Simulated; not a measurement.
# O6Ti2B2, PBE: a self-consistent calculation at fixed positions

Program: an electronic-structure code (development build), plane waves with its own PAW datasets. The cell is strained, with displaced atoms. It was generated, and needn't be a real material.

## Input

Lengths are in Å, energies in eV and positions fractional. Keys for the starting density, mixing and convergence are left out.

```yaml
crystal:
  lattice:
    - [2.440048, 4.001712, 0.01057]
    - [-2.301654, 3.92181, -0.028623]
    - [-0.004331, -2.652287, 5.127865]
  atoms:
    - { symbol: O, position: [0.926532, 0.261794, 0.745902] }
    - { symbol: O, position: [0.549338, 0.94568, 0.753639] }
    - { symbol: O, position: [0.246819, 0.559999, 0.74447] }
    - { symbol: O, position: [0.049194, 0.767683, 0.253042] }
    - { symbol: O, position: [0.461774, 0.062437, 0.261077] }
    - { symbol: O, position: [0.7413, 0.457852, 0.232459] }
    - { symbol: Ti, position: [0.017463, 0.021837, 0.002742] }
    - { symbol: Ti, position: [0.493704, 0.490597, 0.491993] }
    - { symbol: B, position: [0.255532, 0.241793, 0.763057] }
    - { symbol: B, position: [0.737845, 0.775883, 0.247569] }
kpoints:
  mp_grid: { grid: [5, 5, 4], shift: [0.0, 0.5, 0.0] }
magnetization:
  spin_polarized: false
scf:
  occupations: { method: fermi_dirac }
  lower_state_search: "off"
hamiltonian:
  pseudopotentials: { kind: paw }
  xc: pbe
basis:
  ecutwfc: 420
```

## Result

- Free energy: -8725.7611 eV per cell, -872.5761 eV per atom (its zero depends on the PAW datasets)
- Energy extrapolated to zero smearing: -8725.6072 eV per cell
- Valence electrons: 66
- k-points at the start of the run: 51
- Spin: not polarised

Electrons near each atom are the smooth valence density's integral over a sphere (radii in Å: O 0.95, Ti 1.40, B 1.15). The spheres may overlap, only waves up to 11 Å⁻¹ are summed, and the values aren't ionic charges.

| Atom | Electrons |
|---|---|
| O 1 | 5.85 |
| O 2 | 5.86 |
| O 3 | 5.83 |
| O 4 | 5.85 |
| O 5 | 5.99 |
| O 6 | 5.88 |
| Ti 7 | 11.25 |
| Ti 8 | 11.39 |
| B 9 | 4.53 |
| B 10 | 5.18 |

Long-wave Fourier components of the smooth valence density, as its integral over the cell times exp(-iG·r), in electrons:

| h k l | d, Å | Re | Im |
|---|---|---|---|
| 0 0 1 | 5.121 | 0.12 | -0.61 |
| 1 0 0 | 4.000 | -0.77 | -0.20 |
| 0 1 0 | 3.861 | 0.31 | -1.37 |
| 1 1 -1 | 3.839 | -0.97 | -3.03 |
| 1 0 -1 | 3.619 | 9.84 | -0.31 |
| 0 1 -1 | 3.577 | 9.52 | -0.19 |
| 1 1 0 | 3.513 | 10.3 | -0.60 |
| 1 0 1 | 2.829 | 18.8 | 0.57 |
| 1 1 -2 | 2.764 | 18.7 | -0.69 |
| 0 1 1 | 2.750 | 17.6 | -1.04 |
| 0 0 2 | 2.561 | -13.1 | 0.07 |
| 0 1 -2 | 2.458 | -0.15 | -2.41 |
| 1 0 -2 | 2.451 | -0.42 | -0.14 |
| 1 1 1 | 2.422 | 0.64 | -3.03 |

This state isn't known to be the ground state.
